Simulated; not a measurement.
# Cu2O6As2, r2SCAN: a self-consistent calculation at fixed positions

Program: an electronic-structure code (development build), plane waves with its own PAW datasets. The cell is a known structure type with other elements put in, at an estimated volume. It was generated, and needn't be a real material.

## Input

Lengths are in Å, energies in eV and positions fractional. Keys for the starting density, mixing and convergence are left out.

```yaml
crystal:
  lattice:
    - [2.55267873, 4.42136414, 0.0]
    - [-2.55267873, 4.42136414, 0.0]
    - [0.0, -2.94757643, 5.29551546]
  atoms:
    - { symbol: Cu, position: [0.0, 0.0, 0.0] }
    - { symbol: Cu, position: [0.5, 0.5, 0.5] }
    - { symbol: O, position: [0.95, 0.25, 0.75] }
    - { symbol: O, position: [0.55, 0.95, 0.75] }
    - { symbol: O, position: [0.25, 0.55, 0.75] }
    - { symbol: O, position: [0.05, 0.75, 0.25] }
    - { symbol: O, position: [0.45, 0.05, 0.25] }
    - { symbol: O, position: [0.75, 0.45, 0.25] }
    - { symbol: As, position: [0.25, 0.25, 0.75] }
    - { symbol: As, position: [0.75, 0.75, 0.25] }
kpoints:
  mp_grid: { grid: [4, 4, 4], shift: [0.0, 0.0, 0.5] }
magnetization:
  spin_polarized: false
scf:
  occupations: { method: fermi_dirac }
  lower_state_search: "off"
hamiltonian:
  pseudopotentials: { kind: paw }
  xc: r2scan
basis:
  ecutwfc: 500
```

## Result

- Free energy: -26392.3840 eV per cell, -2639.2384 eV per atom (its zero depends on the PAW datasets)
- Energy extrapolated to zero smearing: -26392.3639 eV per cell
- Valence electrons: 104
- k-points at the start of the run: 10
- Spin: not polarised

Electrons near each atom are the smooth valence density's integral over a sphere (radii in Å: Cu 1.40, O 0.95, As 1.40). The spheres may overlap, only waves up to 11 Å⁻¹ are summed, and the values aren't ionic charges.

| Atom | Electrons |
|---|---|
| Cu 1 | 18.35 |
| Cu 2 | 18.35 |
| O 3 | 5.96 |
| O 4 | 5.96 |
| O 5 | 5.96 |
| O 6 | 5.96 |
| O 7 | 5.96 |
| O 8 | 5.96 |
| As 9 | 18.01 |
| As 10 | 18.01 |

Long-wave Fourier components of the smooth valence density, as its integral over the cell times exp(-iG·r), in electrons:

| h k l | d, Å | Re | Im |
|---|---|---|---|
| 0 1 -1 | 3.863 | 5.78 | 0.00 |
| 1 0 -1 | 3.863 | 5.78 | 0.00 |
| 1 1 0 | 3.863 | 5.78 | 0.00 |
| 1 1 -2 | 2.955 | 52.0 | 0.00 |
| 0 1 1 | 2.955 | 52.0 | 0.00 |
| 1 0 1 | 2.955 | 52.0 | 0.00 |
| 0 0 2 | 2.648 | -15.4 | 0.00 |
| 1 2 -1 | 2.553 | 33.2 | 0.00 |
| 1 -1 0 | 2.553 | 33.2 | 0.00 |
| 2 1 -1 | 2.553 | 33.2 | 0.00 |
| 1 2 0 | 2.300 | -18.0 | 0.00 |
| 1 2 -2 | 2.300 | 18.0 | 0.00 |
| 1 -1 1 | 2.300 | -18.0 | 0.00 |
| 1 -1 -1 | 2.300 | 18.0 | 0.00 |

This state isn't known to be the ground state.
